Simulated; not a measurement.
# Tl8Be2, PBE0: a self-consistent calculation at fixed positions

Program: an electronic-structure code (development build), plane waves with its own PAW datasets. The cell is a known structure type with other elements put in, at an estimated volume. It was generated, and needn't be a real material.

## Input

Lengths are in Å, energies in eV and positions fractional. Keys for the starting density, mixing and convergence are left out.

```yaml
crystal:
  lattice:
    - [0.0, 4.910299, 0.0]
    - [5.693047, -2.45515, 0.0]
    - [-1.516302, 2.45515, -8.563595]
  atoms:
    - { symbol: Tl, position: [0.40451, 0.25814, 0.44912] }
    - { symbol: Tl, position: [0.59549, 0.74186, 0.55088] }
    - { symbol: Tl, position: [0.15147, 0.26137, 0.95843] }
    - { symbol: Tl, position: [0.84853, 0.73863, 0.04157] }
    - { symbol: Tl, position: [0.12513, 0.92911, 0.67885] }
    - { symbol: Tl, position: [0.87487, 0.07089, 0.32115] }
    - { symbol: Tl, position: [0.55169, 0.21847, 0.11509] }
    - { symbol: Tl, position: [0.44831, 0.78153, 0.88491] }
    - { symbol: Be, position: [0.18161, 0.65051, 0.28729] }
    - { symbol: Be, position: [0.81839, 0.34949, 0.71271] }
kpoints:
  mp_grid: { grid: [3, 2, 1], shift: [0, 0, 0] }
magnetization:
  spin_polarized: false
scf:
  occupations: { method: fermi_dirac }
hamiltonian:
  pseudopotentials: { kind: paw }
  xc: pbe0
basis:
  ecutwfc: 420
```

## Result

The hybrid ran on the mesh above. Its free energy and density were then corrected to a 4×3×2 mesh, by adding the change that a PBE run showed between the two meshes.

- Free energy: -91734.5161 eV per cell, -9173.4516 eV per atom (its zero depends on the PAW datasets)
- Valence electrons: 108
- k-points at the start of the run: 4
- Spin: not polarised

Electrons near each atom are the smooth valence density's integral over a sphere (radii in Å: Tl 1.40, Be 1.31). The spheres may overlap, only waves up to 11 Å⁻¹ are summed, and the values aren't ionic charges.

| Atom | Electrons |
|---|---|
| Tl 1 | 11.45 |
| Tl 2 | 11.45 |
| Tl 3 | 11.41 |
| Tl 4 | 11.41 |
| Tl 5 | 11.42 |
| Tl 6 | 11.42 |
| Tl 7 | 11.43 |
| Tl 8 | 11.43 |
| Be 9 | 1.12 |
| Be 10 | 1.12 |

Long-wave Fourier components of the smooth valence density, as its integral over the cell times exp(-iG·r), in electrons:

| h k l | d, Å | Re | Im |
|---|---|---|---|
| 0 0 1 | 8.564 | 7.15 | 0.00 |
| 0 1 0 | 5.606 | 19.1 | 0.00 |
| 0 1 -1 | 5.117 | 15.3 | 0.00 |
| 1 -1 1 | 4.427 | -8.35 | 0.00 |
| 1 0 0 | 4.427 | -8.39 | 0.00 |
| 0 1 1 | 4.355 | -23.5 | 0.00 |
| 0 0 2 | 4.282 | 19.9 | 0.00 |
| 1 -1 0 | 4.277 | 20.6 | 0.00 |
| 1 0 1 | 4.277 | 20.6 | 0.00 |
| 0 1 -2 | 3.731 | -17.2 | 0.00 |
| 1 0 -1 | 3.660 | -8.10 | 0.00 |
| 1 -1 2 | 3.660 | -8.09 | 0.00 |
| 1 0 2 | 3.419 | -3.27 | 0.00 |
| 1 -1 -1 | 3.419 | -3.28 | 0.00 |

This state isn't known to be the ground state.
